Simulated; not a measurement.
# WSr2O6Co, PBE: a self-consistent calculation at fixed positions

Program: an electronic-structure code (development build), plane waves with its own PAW datasets. The cell matches entry 1541622 of the Crystallography Open Database, at 1.039 times its volume per atom.

## Input

Lengths are in Å, energies in eV and positions fractional. Keys for the starting density, mixing and convergence are left out.

```yaml
crystal:
  lattice:
    - [0.0, 4.002789, 4.002789]
    - [4.002789, 0.0, 4.002789]
    - [4.002789, 4.002789, 0.0]
  atoms:
    - { symbol: W, position: [0.0, 0.0, 0.0] }
    - { symbol: Sr, position: [0.25, 0.25, 0.25] }
    - { symbol: Sr, position: [0.75, 0.75, 0.75] }
    - { symbol: O, position: [0.75, 0.25, 0.25] }
    - { symbol: O, position: [0.25, 0.75, 0.25] }
    - { symbol: O, position: [0.25, 0.75, 0.75] }
    - { symbol: O, position: [0.75, 0.25, 0.75] }
    - { symbol: O, position: [0.25, 0.25, 0.75] }
    - { symbol: O, position: [0.75, 0.75, 0.25] }
    - { symbol: Co, position: [0.5, 0.5, 0.5] }
kpoints:
  mp_grid: { grid: [4, 4, 4], shift: [0.0, 0.0, 0.0] }
magnetization:
  spin_polarized: false
scf:
  occupations: { method: fermi_dirac }
  lower_state_search: "off"
hamiltonian:
  pseudopotentials: { kind: paw }
  xc: pbe
basis:
  ecutwfc: 420
```

## Result

- Free energy: -26011.4557 eV per cell, -2601.1456 eV per atom (its zero depends on the PAW datasets)
- Energy extrapolated to zero smearing: -26011.3918 eV per cell
- Valence electrons: 87
- k-points at the start of the run: 8
- Spin: not polarised

Electrons near each atom are the smooth valence density's integral over a sphere (radii in Å: W 1.40, Sr 1.40, O 0.95, Co 1.39). The spheres may overlap, only waves up to 11 Å⁻¹ are summed, and the values aren't ionic charges.

| Atom | Electrons |
|---|---|
| W 1 | 12.88 |
| Sr 2 | 7.97 |
| Sr 3 | 7.97 |
| O 4 | 5.69 |
| O 5 | 5.69 |
| O 6 | 5.69 |
| O 7 | 5.69 |
| O 8 | 5.69 |
| O 9 | 5.69 |
| Co 10 | 17.11 |

Long-wave Fourier components of the smooth valence density, as its integral over the cell times exp(-iG·r), in electrons:

| h k l | d, Å | Re | Im |
|---|---|---|---|
| 0 0 1 | 4.622 | -4.52 | 0.00 |
| 0 1 0 | 4.622 | -4.52 | 0.00 |
| 1 0 0 | 4.622 | -4.52 | 0.00 |
| 1 1 1 | 4.622 | -4.52 | 0.00 |
| 0 1 1 | 4.003 | 21.3 | 0.00 |
| 1 0 1 | 4.003 | 21.3 | 0.00 |
| 1 1 0 | 4.003 | 21.3 | 0.00 |
| 0 1 -1 | 2.830 | 18.7 | 0.00 |
| 1 0 -1 | 2.830 | 18.7 | 0.00 |
| 1 1 2 | 2.830 | 18.7 | 0.00 |
| 1 -1 0 | 2.830 | 18.7 | 0.00 |
| 1 2 1 | 2.830 | 18.7 | 0.00 |
| 2 1 1 | 2.830 | 18.7 | 0.00 |
| 0 1 2 | 2.414 | -5.66 | 0.00 |

This state isn't known to be the ground state.
